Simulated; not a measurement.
# W4Hf2, PBE: a self-consistent calculation at fixed positions

Program: an electronic-structure code (development build), plane waves with its own PAW datasets. The cell is a known structure type with other elements put in, at an estimated volume. It was generated, and needn't be a real material.

## Input

Lengths are in Å, energies in eV and positions fractional. Keys for the starting density, mixing and convergence are left out.

```yaml
crystal:
  lattice:
    - [0.0, 3.831385, 3.831385]
    - [3.831385, 0.0, 3.831385]
    - [3.831385, 3.831385, 0.0]
  atoms:
    - { symbol: W, position: [0.625, 0.625, 0.625] }
    - { symbol: W, position: [0.125, 0.625, 0.625] }
    - { symbol: W, position: [0.625, 0.625, 0.125] }
    - { symbol: W, position: [0.625, 0.125, 0.625] }
    - { symbol: Hf, position: [0.0, 0.0, 0.0] }
    - { symbol: Hf, position: [0.25, 0.25, 0.25] }
kpoints:
  mp_grid: { grid: [4, 4, 4], shift: [0.0, 0.0, 0.0] }
magnetization:
  spin_polarized: false
scf:
  occupations: { method: fermi_dirac, width: 0.0118 }
  lower_state_search: "off"
hamiltonian:
  pseudopotentials: { kind: paw }
  xc: pbe
basis:
  ecutwfc: 420
```

## Result

- Free energy: -72983.0890 eV per cell, -12163.8482 eV per atom (its zero depends on the PAW datasets)
- Energy extrapolated to zero smearing: -72983.0890 eV per cell
- Valence electrons: 108
- k-points at the start of the run: 8
- Spin: not polarised

Electrons near each atom are the smooth valence density's integral over a sphere (radii in Å: W 1.40, Hf 1.40). The spheres may overlap, only waves up to 11 Å⁻¹ are summed, and the values aren't ionic charges.

| Atom | Electrons |
|---|---|
| W 1 | 12.61 |
| W 2 | 12.61 |
| W 3 | 12.61 |
| W 4 | 12.61 |
| Hf 5 | 23.88 |
| Hf 6 | 23.88 |

Long-wave Fourier components of the smooth valence density, as its integral over the cell times exp(-iG·r), in electrons:

| h k l | d, Å | Re | Im |
|---|---|---|---|
| 0 0 1 | 4.424 | 6.70 | -6.70 |
| 0 1 0 | 4.424 | 6.70 | -6.70 |
| 1 0 0 | 4.424 | 6.70 | -6.70 |
| 1 1 1 | 4.424 | 6.70 | 6.70 |
| 0 1 -1 | 2.709 | 32.3 | 0.00 |
| 1 0 -1 | 2.709 | 32.3 | 0.00 |
| 1 1 2 | 2.709 | 32.3 | 0.00 |
| 1 2 1 | 2.709 | 32.3 | 0.00 |
| 1 -1 0 | 2.709 | 32.3 | 0.00 |
| 2 1 1 | 2.709 | 32.3 | 0.00 |
| 1 1 -1 | 2.310 | 21.2 | -21.2 |
| 1 2 0 | 2.310 | 21.2 | 21.2 |
| 1 2 2 | 2.310 | 21.2 | -21.2 |
| 2 1 0 | 2.310 | 21.2 | 21.2 |

This state isn't known to be the ground state.
